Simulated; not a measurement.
# Ag2AsKO4, B3LYP5: a self-consistent calculation at fixed positions

Program: an electronic-structure code (development build), plane waves with its own PAW datasets. The cell is strained, with displaced atoms. It was generated, and needn't be a real material.

## Input

Lengths are in Å, energies in eV and positions fractional. Keys for the starting density, mixing and convergence are left out.

```yaml
crystal:
  lattice:
    - [-2.890501, 2.952973, 3.609225]
    - [2.832344, -2.921785, 3.534746]
    - [2.861383, 2.892667, -3.583226]
  atoms:
    - { symbol: Ag, position: [0.245563, 0.741765, 0.474231] }
    - { symbol: Ag, position: [0.74681, 0.250071, 0.519896] }
    - { symbol: As, position: [0.00937, 0.972737, 0.011356] }
    - { symbol: K, position: [0.492747, 0.523935, 0.981532] }
    - { symbol: O, position: [0.024697, 0.707475, 0.001148] }
    - { symbol: O, position: [0.341648, 0.359989, 0.4079] }
    - { symbol: O, position: [0.704161, 0.036349, 0.9853] }
    - { symbol: O, position: [0.985905, 0.989851, 0.695117] }
kpoints:
  mp_grid: { grid: [2, 3, 3], shift: [0, 0, 0] }
magnetization:
  spin_polarized: false
scf:
  occupations: { method: fermi_dirac }
hamiltonian:
  pseudopotentials: { kind: paw }
  xc: b3lyp5
basis:
  ecutwfc: 420
```

## Result

The hybrid ran on the mesh above. Its free energy and density were then corrected to a 4×4×5 mesh, by adding the change that a BLYP run showed between the two meshes.

- Free energy: -23871.2726 eV per cell, -2983.9091 eV per atom (its zero depends on the PAW datasets)
- Valence electrons: 86
- k-points at the start of the run: 10
- Spin: not polarised

Electrons near each atom are the smooth valence density's integral over a sphere (radii in Å: Ag 1.40, As 1.40, K 1.40, O 0.95). The spheres may overlap, only waves up to 11 Å⁻¹ are summed, and the values aren't ionic charges.

| Atom | Electrons |
|---|---|
| Ag 1 | 18.09 |
| Ag 2 | 18.00 |
| As 3 | 17.38 |
| K 4 | 7.89 |
| O 5 | 6.28 |
| O 6 | 5.65 |
| O 7 | 5.76 |
| O 8 | 5.77 |

Long-wave Fourier components of the smooth valence density, as its integral over the cell times exp(-iG·r), in electrons:

| h k l | d, Å | Re | Im |
|---|---|---|---|
| 1 0 0 | 4.543 | 11.6 | -0.69 |
| 0 1 -1 | 4.505 | 8.82 | 4.39 |
| 1 0 -1 | 4.488 | 17.4 | 2.14 |
| 0 1 0 | 4.416 | 10.1 | 3.05 |
| 1 -1 0 | 4.099 | -7.01 | -0.75 |
| 0 0 1 | 4.058 | -7.78 | 1.87 |
| 1 1 -1 | 3.571 | -14.5 | 0.02 |
| 1 -1 1 | 2.923 | 29.3 | 0.06 |
| 1 -1 -1 | 2.846 | 29.4 | -3.81 |
| 2 0 -1 | 2.717 | 36.0 | -11.4 |
| 1 1 -2 | 2.689 | 35.1 | 14.3 |
| 1 1 0 | 2.673 | 38.8 | 14.7 |
| 0 2 -1 | 2.669 | 33.0 | -9.69 |
| 2 -1 0 | 2.464 | 1.88 | -12.6 |

This state isn't known to be the ground state.
